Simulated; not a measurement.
# In8Mn4, r2SCAN +U: a self-consistent calculation at fixed positions

Program: an electronic-structure code (development build), plane waves with its own PAW datasets. The cell is a known structure type with other elements put in, at an estimated volume. It was generated, and needn't be a real material.

## Input

Lengths are in Å, energies in eV and positions fractional. Keys for the starting density, mixing and convergence are left out.

```yaml
crystal:
  lattice:
    - [7.709988, 0.0, 0.0]
    - [0.0, 4.269561, 0.0]
    - [3.018084, 0.0, 7.134607]
  atoms:
    - { symbol: In, position: [0.647, 0.152, 0.371] }
    - { symbol: In, position: [0.853, 0.652, 0.129] }
    - { symbol: In, position: [0.353, 0.848, 0.629] }
    - { symbol: In, position: [0.147, 0.348, 0.871] }
    - { symbol: In, position: [0.337, 0.837, 0.995] }
    - { symbol: In, position: [0.163, 0.337, 0.505] }
    - { symbol: In, position: [0.663, 0.163, 0.005] }
    - { symbol: In, position: [0.837, 0.663, 0.495] }
    - { symbol: Mn, position: [0.029, 0.159, 0.243] }
    - { symbol: Mn, position: [0.471, 0.659, 0.257] }
    - { symbol: Mn, position: [0.971, 0.841, 0.757] }
    - { symbol: Mn, position: [0.529, 0.341, 0.743] }
kpoints:
  mp_grid: { grid: [3, 4, 3], shift: [0.5, 0.0, 0.5] }
magnetization:
  spin_polarized: false
scf:
  occupations: { method: fermi_dirac, width: 0.0232 }
  lower_state_search: "off"
hamiltonian:
  pseudopotentials: { kind: paw }
  xc: r2scan
  hubbard:
    projectors: all-electron-ortho-atomic
    sites: [{ species: In, l: d, u_eff: 6.31 }]
basis:
  ecutwfc: 500
```

## Result

- Free energy: -60497.8800 eV per cell, -5041.4900 eV per atom (its zero depends on the PAW datasets)
- Energy extrapolated to zero smearing: -60497.8564 eV per cell
- Valence electrons: 164
- k-points at the start of the run: 15
- Spin: not polarised

Electrons near each atom are the smooth valence density's integral over a sphere (radii in Å: In 1.40, Mn 1.40). The spheres may overlap, only waves up to 11 Å⁻¹ are summed, and the values aren't ionic charges.

| Atom | Electrons |
|---|---|
| In 1 | 11.76 |
| In 2 | 11.76 |
| In 3 | 11.76 |
| In 4 | 11.76 |
| In 5 | 11.60 |
| In 6 | 11.60 |
| In 7 | 11.60 |
| In 8 | 11.60 |
| Mn 9 | 14.35 |
| Mn 10 | 14.35 |
| Mn 11 | 14.35 |
| Mn 12 | 14.35 |

Eigenvalues of the Hubbard occupation matrices (for one spin):

- In 1 4d: 1.00 1.00 1.00 1.00 1.00
- In 2 4d: 1.00 1.00 1.00 1.00 1.00
- In 3 4d: 1.00 1.00 1.00 1.00 1.00
- In 4 4d: 1.00 1.00 1.00 1.00 1.00
- In 5 4d: 1.00 1.00 1.00 1.00 1.00
- In 6 4d: 1.00 1.00 1.00 1.00 1.00
- In 7 4d: 1.00 1.00 1.00 1.00 1.00
- In 8 4d: 1.00 1.00 1.00 1.00 1.00

Long-wave Fourier components of the smooth valence density, as its integral over the cell times exp(-iG·r), in electrons:

| h k l | d, Å | Re | Im |
|---|---|---|---|
| 1 0 1 | 6.442 | 15.1 | 0.00 |
| 1 0 -1 | 4.269 | -16.3 | 0.00 |
| 0 1 1 | 3.664 | 5.41 | 0.00 |
| 0 1 -1 | 3.664 | 5.41 | 0.00 |
| 1 1 0 | 3.659 | 2.96 | 0.00 |
| 1 -1 0 | 3.659 | 2.96 | 0.00 |
| 0 0 2 | 3.567 | -12.9 | 0.00 |
| 1 1 1 | 3.559 | -15.7 | 0.00 |
| 1 -1 1 | 3.559 | 15.7 | 0.00 |
| 2 0 0 | 3.550 | 17.6 | 0.00 |
| 2 0 2 | 3.221 | -26.9 | 0.00 |
| 1 1 -1 | 3.019 | 31.5 | 0.00 |
| 1 -1 -1 | 3.019 | -31.5 | 0.00 |
| 1 1 2 | 2.857 | -41.7 | 0.00 |

This state isn't known to be the ground state.
